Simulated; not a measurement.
# Cu2Ag2S2, PBE with spin-orbit coupling: a self-consistent calculation at fixed positions

Program: an electronic-structure code (development build), plane waves with its own PAW datasets. The cell is strained, with displaced atoms. It was generated, and needn't be a real material.

## Input

Lengths are in Å, energies in eV and positions fractional. Keys for the starting density, mixing and convergence are left out.

```yaml
crystal:
  lattice:
    - [1.994144, 3.253619, -0.03026]
    - [1.987895, -3.249785, 0.039757]
    - [-0.01864, 0.084302, -7.984061]
  atoms:
    - { symbol: Cu, position: [0.511221, 0.588457, 0.748446], spin: 1, spin_axis: [-0.00233, 0.01056, -0.99994] }
    - { symbol: Cu, position: [0.603483, 0.369447, 0.275834], spin: 1, spin_axis: [-0.00233, 0.01056, -0.99994] }
    - { symbol: Ag, position: [0.004522, 0.966195, 0.520219] }
    - { symbol: Ag, position: [0.982313, 0.991491, 0.999375] }
    - { symbol: S, position: [0.772818, 0.231639, 0.741994] }
    - { symbol: S, position: [0.212656, 0.825814, 0.237778] }
kpoints:
  mp_grid: { grid: [5, 5, 3], shift: [0.5, 0.5, 0.5] }
magnetization:
  noncollinear: true
  spin_orbit: true
scf:
  occupations: { method: fermi_dirac }
hamiltonian:
  pseudopotentials: { kind: paw_fr }
  xc: pbe
basis:
  ecutwfc: 420
```

## Result

- Free energy: -30240.5004 eV per cell, -5040.0834 eV per atom (its zero depends on the PAW datasets)
- Energy extrapolated to zero smearing: -30240.4995 eV per cell
- Valence electrons: 88
- k-points at the start of the run: 75
- Spin: spinor wavefunctions, with every site's spin moment under 0.01 μB

Electrons near each atom are the smooth valence density's integral over a sphere (radii in Å: Cu 1.40, Ag 1.40, S 1.32). The spheres may overlap, only waves up to 11 Å⁻¹ are summed, and the values aren't ionic charges.

| Atom | Electrons |
|---|---|
| Cu 1 | 19.08 |
| Cu 2 | 19.00 |
| Ag 3 | 18.10 |
| Ag 4 | 18.07 |
| S 5 | 5.74 |
| S 6 | 5.83 |

Long-wave Fourier components of the smooth valence density, as the integral over the cell of the density times exp(-iG·r), in electrons:

| h k l | d, Å | Re | Im |
|---|---|---|---|
| 0 0 1 | 7.983 | -2.83 | 2.55 |
| 0 0 2 | 3.991 | -9.69 | 0.26 |
| 1 0 0 | 3.399 | 1.00 | 11.5 |
| 0 1 0 | 3.393 | 5.42 | 0.16 |
| 1 -1 0 | 3.251 | 36.0 | -11.5 |
| 0 1 -1 | 3.140 | 15.8 | 1.94 |
| 1 0 1 | 3.135 | 4.43 | -1.70 |
| 1 0 -1 | 3.119 | -0.22 | 1.66 |
| 0 1 1 | 3.106 | -11.4 | -1.93 |
| 1 -1 1 | 3.034 | -23.1 | 18.4 |
| 1 -1 -1 | 2.989 | 23.0 | -6.70 |
| 0 0 3 | 2.661 | 7.50 | 2.82 |
| 0 1 -2 | 2.605 | 37.1 | 10.9 |
| 1 0 2 | 2.597 | 42.3 | -13.8 |

This state isn't known to be the ground state.
